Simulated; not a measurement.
# Si8Pr4, PBE +U: a self-consistent calculation at fixed positions

Program: an electronic-structure code (development build), plane waves with its own PAW datasets. The cell is disordered. It was generated, and needn't be a real material.

## Input

Lengths are in Å, energies in eV and positions fractional. Keys for the starting density, mixing and convergence are left out.

```yaml
crystal:
  lattice:
    - [6.348969, -0.036968, 0.094222]
    - [0.138036, 6.740605, -1.086988]
    - [-0.177908, 1.928425, 5.573307]
  atoms:
    - { symbol: Si, position: [0.972492, 0.236724, 0.415863] }
    - { symbol: Si, position: [0.650696, 0.128638, 0.652566] }
    - { symbol: Si, position: [0.190689, 0.141809, 0.766876] }
    - { symbol: Si, position: [0.183401, 0.469831, 0.544144] }
    - { symbol: Si, position: [0.684794, 0.451873, 0.450881] }
    - { symbol: Si, position: [0.089936, 0.640606, 0.17468] }
    - { symbol: Si, position: [0.30359, 0.878332, 0.295083] }
    - { symbol: Si, position: [0.907134, 0.945518, 0.102474] }
    - { symbol: Pr, position: [0.957631, 0.82399, 0.606582] }
    - { symbol: Pr, position: [0.462554, 0.706524, 0.771205] }
    - { symbol: Pr, position: [0.863387, 0.368536, 0.939713] }
    - { symbol: Pr, position: [0.365203, 0.298911, 0.177401] }
kpoints:
  mp_grid: { grid: [3, 3, 3], shift: [0.0, 0.0, 0.5] }
magnetization:
  spin_polarized: false
scf:
  occupations: { method: gaussian, width: 0.0155 }
hamiltonian:
  pseudopotentials: { kind: paw }
  xc: pbe
  hubbard:
    projectors: all-electron-ortho-atomic
    sites: [{ species: Pr, l: f, u: 8.15, j: 0.4 }]
basis:
  ecutwfc: 420
```

## Result

- Free energy: -32813.6521 eV per cell, -2734.4710 eV per atom (its zero depends on the PAW datasets)
- Energy extrapolated to zero smearing: -32813.6511 eV per cell
- Valence electrons: 84
- k-points at the start of the run: 14
- Spin: not polarised

Electrons near each atom are the smooth valence density's integral over a sphere (radii in Å: Si 1.40, Pr 1.40). The spheres may overlap, only waves up to 11 Å⁻¹ are summed, and the values aren't ionic charges.

| Atom | Electrons |
|---|---|
| Si 1 | 3.74 |
| Si 2 | 3.37 |
| Si 3 | 3.38 |
| Si 4 | 3.73 |
| Si 5 | 3.44 |
| Si 6 | 3.68 |
| Si 7 | 3.31 |
| Si 8 | 3.23 |
| Pr 9 | 10.63 |
| Pr 10 | 10.46 |
| Pr 11 | 10.63 |
| Pr 12 | 10.57 |

Eigenvalues of the Hubbard occupation matrices (for one spin):

- Pr 9 4f: 0.00 0.00 0.01 0.01 0.01 0.01 0.98
- Pr 10 4f: 0.00 0.00 0.00 0.01 0.01 0.01 0.99
- Pr 11 4f: 0.00 0.00 0.01 0.01 0.01 0.01 0.98
- Pr 12 4f: 0.00 0.00 0.00 0.01 0.01 0.01 0.99

Long-wave Fourier components of the smooth valence density, as its integral over the cell times exp(-iG·r), in electrons:

| h k l | d, Å | Re | Im |
|---|---|---|---|
| 0 1 0 | 6.727 | -7.01 | -1.93 |
| 1 0 0 | 6.348 | 6.37 | -2.30 |
| 0 0 1 | 5.811 | 0.52 | 7.48 |
| 0 1 1 | 4.827 | -19.1 | -8.55 |
| 1 1 0 | 4.653 | 4.68 | -0.03 |
| 1 -1 0 | 4.582 | 2.68 | -0.93 |
| 1 0 -1 | 4.331 | 4.60 | -0.57 |
| 1 0 1 | 4.244 | -10.9 | 1.69 |
| 0 1 -1 | 4.066 | 6.05 | -10.3 |
| 1 -1 -1 | 3.853 | 2.21 | 5.76 |
| 1 1 1 | 3.832 | 7.64 | -2.46 |
| 1 1 -1 | 3.461 | -10.4 | -12.7 |
| 1 -1 1 | 3.387 | -11.1 | -0.89 |
| 0 2 0 | 3.364 | -13.4 | 11.3 |

This state isn't known to be the ground state.
